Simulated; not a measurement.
# I4Li4Cl2, a composed functional: a self-consistent calculation at fixed positions

Program: an electronic-structure code (development build), plane waves with its own PAW datasets. The cell is a known structure type with other elements put in, at an estimated volume. It was generated, and needn't be a real material.

## Input

Lengths are in Å, energies in eV and positions fractional. Keys for the starting density, mixing and convergence are left out.

```yaml
crystal:
  lattice:
    - [0.0, 0.0, 6.101023]
    - [6.984403, 0.0, 0.0]
    - [3.492201, 6.103567, -3.050511]
  atoms:
    - { symbol: I, position: [0.84922, 0.29914, 0.69844] }
    - { symbol: I, position: [0.15078, 0.70086, 0.30156] }
    - { symbol: I, position: [0.65078, 0.99758, 0.30156] }
    - { symbol: I, position: [0.34922, 0.00242, 0.69844] }
    - { symbol: Li, position: [0.59013, 0.58214, 0.18026] }
    - { symbol: Li, position: [0.40987, 0.41786, 0.81974] }
    - { symbol: Li, position: [0.90987, 0.7624, 0.81974] }
    - { symbol: Li, position: [0.09013, 0.2376, 0.18026] }
    - { symbol: Cl, position: [0.25, 0.5, 0.0] }
    - { symbol: Cl, position: [0.75, 0.5, 0.0] }
kpoints:
  mp_grid: { grid: [4, 3, 3], shift: [0.5, 0.0, 0.0] }
magnetization:
  spin_polarized: false
scf:
  occupations: { method: gaussian, width: 0.0317 }
  lower_state_search: "off"
hamiltonian:
  pseudopotentials: { kind: paw }
  xc: { exchange: r2scan, correlation: pbesol }
basis:
  ecutwfc: 500
```

## Result

- Free energy: -33157.0302 eV per cell, -3315.7030 eV per atom (its zero depends on the PAW datasets)
- Energy extrapolated to zero smearing: -33157.0263 eV per cell
- Valence electrons: 94
- k-points at the start of the run: 12
- Spin: not polarised

Electrons near each atom are the smooth valence density's integral over a sphere (radii in Å: I 1.40, Li 1.40, Cl 1.28). The spheres may overlap, only waves up to 11 Å⁻¹ are summed, and the values aren't ionic charges.

| Atom | Electrons |
|---|---|
| I 1 | 15.03 |
| I 2 | 15.03 |
| I 3 | 15.03 |
| I 4 | 15.03 |
| Li 5 | 2.79 |
| Li 6 | 2.79 |
| Li 7 | 2.79 |
| Li 8 | 2.79 |
| Cl 9 | 6.40 |
| Cl 10 | 6.40 |

Long-wave Fourier components of the smooth valence density, as its integral over the cell times exp(-iG·r), in electrons:

| h k l | d, Å | Re | Im |
|---|---|---|---|
| 0 0 1 | 6.104 | -2.62 | 0.00 |
| 0 1 1 | 6.062 | 4.62 | 0.00 |
| 0 1 0 | 6.062 | 4.62 | 0.00 |
| 1 1 -1 | 3.671 | -29.6 | 0.00 |
| 1 -1 -2 | 3.671 | 29.6 | 0.00 |
| 1 1 1 | 3.671 | 29.6 | 0.00 |
| 1 -1 0 | 3.671 | -29.6 | 0.00 |
| 0 1 2 | 3.516 | -34.3 | 0.00 |
| 0 1 -1 | 3.516 | -34.3 | 0.00 |
| 0 2 1 | 3.492 | -8.67 | 0.00 |
| 0 0 2 | 3.052 | -29.6 | 0.00 |
| 2 0 -1 | 3.050 | 41.1 | 0.00 |
| 0 2 2 | 3.031 | 9.35 | 0.00 |
| 0 2 0 | 3.031 | 9.35 | 0.00 |

This state isn't known to be the ground state.
